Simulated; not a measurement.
# OZn3, r2SCAN: a self-consistent calculation at fixed positions

Program: an electronic-structure code (development build), plane waves with its own PAW datasets. The cell is a known structure type with other elements put in, then strained and with its atoms displaced. It was generated, and needn't be a real material.

## Input

Lengths are in Å, energies in eV and positions fractional. Keys for the starting density, mixing and convergence are left out.

```yaml
crystal:
  lattice:
    - [3.73886, 0.02026, 0.049216]
    - [0.02026, 3.763926, 0.032736]
    - [0.049216, 0.032736, 3.729092]
  atoms:
    - { symbol: O, position: [0.902664, 0.981662, 0.981318] }
    - { symbol: Zn, position: [0.942708, 0.488045, 0.490005] }
    - { symbol: Zn, position: [0.508557, 0.081772, 0.404515] }
    - { symbol: Zn, position: [0.53105, 0.474692, 0.948431] }
kpoints:
  mp_grid: { grid: [5, 5, 5], shift: [0.0, 0.0, 0.5] }
magnetization:
  spin_polarized: false
scf:
  occupations: { method: gaussian, width: 0.2886 }
  lower_state_search: "off"
hamiltonian:
  pseudopotentials: { kind: paw }
  xc: r2scan
basis:
  ecutwfc: 500
```

## Result

- Free energy: -10542.1472 eV per cell, -2635.5368 eV per atom (its zero depends on the PAW datasets)
- Energy extrapolated to zero smearing: -10542.1228 eV per cell
- Valence electrons: 42
- k-points at the start of the run: 63
- Spin: not polarised

Electrons near each atom are the smooth valence density's integral over a sphere (radii in Å: O 0.95, Zn 1.40). The spheres may overlap, only waves up to 11 Å⁻¹ are summed, and the values aren't ionic charges.

| Atom | Electrons |
|---|---|
| O 1 | 5.49 |
| Zn 2 | 11.41 |
| Zn 3 | 11.49 |
| Zn 4 | 11.50 |

Long-wave Fourier components of the smooth valence density, as its integral over the cell times exp(-iG·r), in electrons:

| h k l | d, Å | Re | Im |
|---|---|---|---|
| 0 1 0 | 3.763 | -5.54 | -6.32 |
| 1 0 0 | 3.738 | -5.68 | 8.47 |
| 0 0 1 | 3.728 | -3.23 | -2.29 |
| 1 0 1 | 2.675 | -5.16 | 2.54 |
| 0 1 1 | 2.672 | -2.96 | -2.22 |
| 1 1 0 | 2.666 | -2.74 | 3.37 |
| 1 -1 0 | 2.638 | -3.47 | -6.52 |
| 0 1 -1 | 2.626 | 0.84 | 8.38 |
| 1 0 -1 | 2.606 | -4.36 | -1.30 |
| 1 1 1 | 2.201 | 21.8 | 7.99 |
| 1 -1 1 | 2.160 | 19.1 | 9.93 |
| 1 -1 -1 | 2.147 | 21.5 | -2.46 |
| 1 1 -1 | 2.137 | 17.8 | -4.23 |
| 0 2 0 | 1.882 | 17.5 | -1.73 |

This state isn't known to be the ground state.
